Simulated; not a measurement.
# Sm2O6, PBE with spin-orbit coupling: a self-consistent calculation at fixed positions

Program: an electronic-structure code (development build), plane waves with its own PAW datasets. The cell is a known structure type with other elements put in, at an estimated volume. It was generated, and needn't be a real material.

## Input

Lengths are in Å, energies in eV and positions fractional. Keys for the starting density, mixing and convergence are left out.

```yaml
crystal:
  lattice:
    - [2.03519, 3.524717, -4.281041]
    - [2.03519, -3.524717, 0.0]
    - [2.03519, 3.524717, 4.281041]
  atoms:
    - { symbol: Sm, position: [0.0, 0.0, 0.0], spin: 5, spin_axis: [0.34454, 0.5967, -0.72474] }
    - { symbol: Sm, position: [0.5, 0.0, 0.5], spin: 5, spin_axis: [0.34454, 0.5967, -0.72474] }
    - { symbol: O, position: [0.25, 0.0, 0.75] }
    - { symbol: O, position: [0.75, 0.0, 0.25] }
    - { symbol: O, position: [0.2, 0.8, 0.2] }
    - { symbol: O, position: [0.7, 0.8, 0.7] }
    - { symbol: O, position: [0.4, 0.4, 0.4] }
    - { symbol: O, position: [0.9, 0.4, 0.9] }
kpoints:
  mp_grid: { grid: [4, 5, 4], shift: [0.5, 0.5, 0.5] }
magnetization:
  noncollinear: true
  spin_orbit: true
scf:
  occupations: { method: fermi_dirac }
hamiltonian:
  pseudopotentials: { kind: paw_fr }
  xc: pbe
basis:
  ecutwfc: 420
```

## Result

- Free energy: -19905.6810 eV per cell, -2488.2101 eV per atom (its zero depends on the PAW datasets)
- Energy extrapolated to zero smearing: -19905.4981 eV per cell
- Valence electrons: 68
- k-points at the start of the run: 80
- Spin: spinor wavefunctions
- Total spin moment of the cell: about (0.0, 0.0, -5.7) μB

Electrons near each atom are the smooth valence density's integral over a sphere (radii in Å: Sm 1.40, O 0.95). The spheres may overlap, only waves up to 11 Å⁻¹ are summed, and the values aren't ionic charges. The spin moments are the program's own, under a smooth weight round each atom that overlaps its neighbours', so an atom can show some of a neighbour's spin and they needn't add up to the total.

| Atom | Electrons | Spin moment (x, y, z), μB |
|---|---|---|
| Sm 1 | 14.13 | 0.00, 0.00, -4.23 |
| Sm 2 | 14.13 | 0.00, 0.00, -4.23 |
| O 3 | 5.51 | 0.00, 0.00, 0.52 |
| O 4 | 5.51 | 0.00, 0.00, 0.52 |
| O 5 | 5.50 | 0.00, 0.00, 0.30 |
| O 6 | 5.50 | 0.00, 0.00, 0.30 |
| O 7 | 5.50 | 0.00, 0.00, 0.30 |
| O 8 | 5.50 | 0.00, 0.00, 0.30 |

Long-wave Fourier components of the smooth valence density, as its integral over the cell times exp(-iG·r), in electrons:

| h k l | d, Å | Re | Im |
|---|---|---|---|
| 1 0 -1 | 4.281 | 32.7 | 0.00 |
| 0 1 0 | 3.525 | 24.7 | 3.59 |
| 1 0 1 | 3.525 | 24.7 | 3.59 |
| 1 -1 1 | 3.525 | 13.8 | 0.00 |
| 0 0 2 | 2.721 | 3.27 | 3.03 |
| 1 1 -1 | 2.721 | 3.27 | 3.03 |
| 1 -1 -1 | 2.721 | 3.27 | -3.03 |
| 2 0 0 | 2.721 | 3.27 | 3.03 |
| 0 1 -2 | 2.721 | -5.89 | 0.00 |
| 2 -1 0 | 2.721 | -5.89 | 0.00 |
| 2 0 -2 | 2.140 | 30.7 | 0.00 |
| 1 1 1 | 2.035 | 20.3 | -12.0 |
| 1 -2 1 | 2.035 | 24.3 | 5.81 |
| 2 -1 2 | 2.035 | 24.3 | -5.81 |

This state isn't known to be the ground state. An open f shell has many self-consistent states, and a run often ends in a higher one.
